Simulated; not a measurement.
# F6CdTiCl, RPBE: a self-consistent calculation at fixed positions

Program: an electronic-structure code (development build), plane waves with its own PAW datasets. The cell is a crystal's, with a point defect. It was generated, and needn't be a real material.

## Input

Lengths are in Å, energies in eV and positions fractional. Keys for the starting density, mixing and convergence are left out.

```yaml
crystal:
  lattice:
    - [5.697279, -0.019164, 0.188254]
    - [-2.865236, 4.836442, -0.001163]
    - [-2.688045, 1.713264, 5.15383]
  atoms:
    - { symbol: F, position: [0.401724, 0.943299, 0.212497] }
    - { symbol: F, position: [0.051795, 0.176817, 0.225974] }
    - { symbol: F, position: [0.778531, 0.627805, 0.196037] }
    - { symbol: F, position: [0.585528, 0.050149, 0.750048] }
    - { symbol: F, position: [0.955086, 0.775071, 0.788479] }
    - { symbol: F, position: [0.20817, 0.371015, 0.771933] }
    - { symbol: Cd, position: [0.971809, 0.025308, 0.989058] }
    - { symbol: Ti, position: [0.523526, 0.490248, 0.534866] }
    - { symbol: Cl, position: [0.861774, 0.274534, 0.429007] }
kpoints:
  mp_grid: { grid: [4, 4, 4], shift: [0.5, 0.5, 0.5] }
magnetization:
  spin_polarized: true
  magnetic_field: 31.57
scf:
  occupations: { method: gaussian, width: 0.054 }
hamiltonian:
  pseudopotentials: { kind: paw }
  xc: rpbe
basis:
  ecutwfc: 420
```

## Result

- Free energy: -16705.8778 eV per cell, -1856.2086 eV per atom (its zero depends on the PAW datasets)
- Energy extrapolated to zero smearing: -16705.8764 eV per cell
- Valence electrons: 81
- k-points at the start of the run: 32
- Spin: collinear
- Total spin moment of the cell: about 3.0 μB

Electrons near each atom are the smooth valence density's integral over a sphere (radii in Å: F 0.96, Cd 1.40, Ti 1.40, Cl 1.28). The spheres may overlap, only waves up to 11 Å⁻¹ are summed, and the values aren't ionic charges. The spin moments are the program's own, from other spheres that don't overlap.

| Atom | Electrons | Spin moment, μB |
|---|---|---|
| F 1 | 6.59 | 0.12 |
| F 2 | 6.79 | 0.08 |
| F 3 | 6.70 | 0.24 |
| F 4 | 6.66 | 0.03 |
| F 5 | 6.63 | 0.04 |
| F 6 | 6.71 | 0.13 |
| Cd 7 | 19.65 | 0.04 |
| Ti 8 | 10.02 | 1.02 |
| Cl 9 | 6.00 | 0.64 |

Long-wave Fourier components of the smooth valence density, as its integral over the cell times exp(-iG·r), in electrons:

| h k l | d, Å | Re | Im |
|---|---|---|---|
| 0 0 1 | 5.206 | 10.1 | 1.34 |
| 1 0 0 | 4.762 | 14.9 | 7.48 |
| 1 -1 -1 | 4.643 | 14.3 | 0.18 |
| 0 1 0 | 4.561 | 13.6 | -7.25 |
| 1 -1 0 | 4.233 | 21.1 | 4.73 |
| 0 1 1 | 4.175 | 24.0 | 2.04 |
| 1 0 -1 | 4.007 | 20.1 | 0.74 |
| 1 0 1 | 3.167 | 22.1 | -2.25 |
| 1 -1 -2 | 3.004 | 19.9 | 6.23 |
| 0 1 -1 | 2.980 | 20.6 | 5.04 |
| 2 -1 -1 | 2.844 | 8.68 | 5.30 |
| 1 -2 -1 | 2.810 | 5.27 | 10.3 |
| 1 1 0 | 2.789 | 6.17 | -3.32 |
| 1 -1 1 | 2.682 | 7.03 | 3.91 |

This state isn't known to be the ground state.
